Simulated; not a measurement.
# Dy4InSb4Ni2, r2SCAN: a self-consistent calculation at fixed positions

Program: an electronic-structure code (development build), plane waves with its own PAW datasets. The cell is a known structure type with other elements put in, then strained and with its atoms displaced. It was generated, and needn't be a real material.

## Input

Lengths are in Å, energies in eV and positions fractional. Keys for the starting density, mixing and convergence are left out.

```yaml
crystal:
  lattice:
    - [-0.01512, 4.544681, -0.056899]
    - [8.449601, -2.29995, -0.027781]
    - [2.498498, 0.081638, -7.173352]
  atoms:
    - { symbol: Dy, position: [0.399208, 0.829315, 0.383999] }
    - { symbol: Dy, position: [0.575148, 0.168264, 0.59524] }
    - { symbol: Dy, position: [0.359119, 0.69646, 0.916116] }
    - { symbol: Dy, position: [0.64114, 0.304194, 0.056517] }
    - { symbol: In, position: [0.958585, 0.989367, 0.011689] }
    - { symbol: Sb, position: [0.201919, 0.410176, 0.720637] }
    - { symbol: Sb, position: [0.791705, 0.582283, 0.272902] }
    - { symbol: Sb, position: [0.059895, 0.127494, 0.322791] }
    - { symbol: Sb, position: [0.957368, 0.871192, 0.686265] }
    - { symbol: Ni, position: [0.216613, 0.459854, 0.329564] }
    - { symbol: Ni, position: [0.795227, 0.570494, 0.640276] }
kpoints:
  mp_grid: { grid: [4, 3, 3], shift: [0.0, 0.0, 0.0] }
magnetization:
  spin_polarized: false
scf:
  occupations: { method: fermi_dirac }
  lower_state_search: standard
hamiltonian:
  pseudopotentials: { kind: paw }
  xc: r2scan
basis:
  ecutwfc: 500
```

## Result

- Free energy: -85761.2629 eV per cell, -7796.4784 eV per atom (its zero depends on the PAW datasets)
- Energy extrapolated to zero smearing: -85760.5918 eV per cell
- Valence electrons: 189
- k-points at the start of the run: 19
- Spin: not polarised

Electrons near each atom are the smooth valence density's integral over a sphere (radii in Å: Dy 1.40, In 1.40, Sb 1.40, Ni 1.38). The spheres may overlap, only waves up to 11 Å⁻¹ are summed, and the values aren't ionic charges.

| Atom | Electrons |
|---|---|
| Dy 1 | 17.79 |
| Dy 2 | 17.80 |
| Dy 3 | 17.85 |
| Dy 4 | 17.81 |
| In 5 | 11.44 |
| Sb 6 | 13.21 |
| Sb 7 | 13.27 |
| Sb 8 | 13.31 |
| Sb 9 | 13.34 |
| Ni 10 | 17.62 |
| Ni 11 | 17.55 |

Long-wave Fourier components of the smooth valence density, as its integral over the cell times exp(-iG·r), in electrons:

| h k l | d, Å | Re | Im |
|---|---|---|---|
| 0 1 0 | 7.953 | -19.4 | 3.57 |
| 0 0 1 | 7.155 | -18.9 | -1.47 |
| 0 1 1 | 6.516 | -7.44 | -0.41 |
| 0 1 -1 | 4.606 | 9.27 | -1.78 |
| 1 -1 0 | 4.386 | -4.51 | -1.11 |
| 1 0 0 | 4.352 | -1.00 | -0.98 |
| 0 2 1 | 4.110 | -12.9 | 0.48 |
| 0 2 0 | 3.977 | 2.51 | -2.90 |
| 1 0 1 | 3.926 | -11.7 | 2.96 |
| 1 -1 -1 | 3.858 | -7.00 | 3.80 |
| 0 1 2 | 3.770 | -3.45 | -5.62 |
| 1 -1 1 | 3.630 | 16.1 | 5.93 |
| 0 0 2 | 3.577 | -10.4 | 0.60 |
| 1 0 -1 | 3.541 | 7.99 | 2.93 |

This state isn't known to be the ground state.
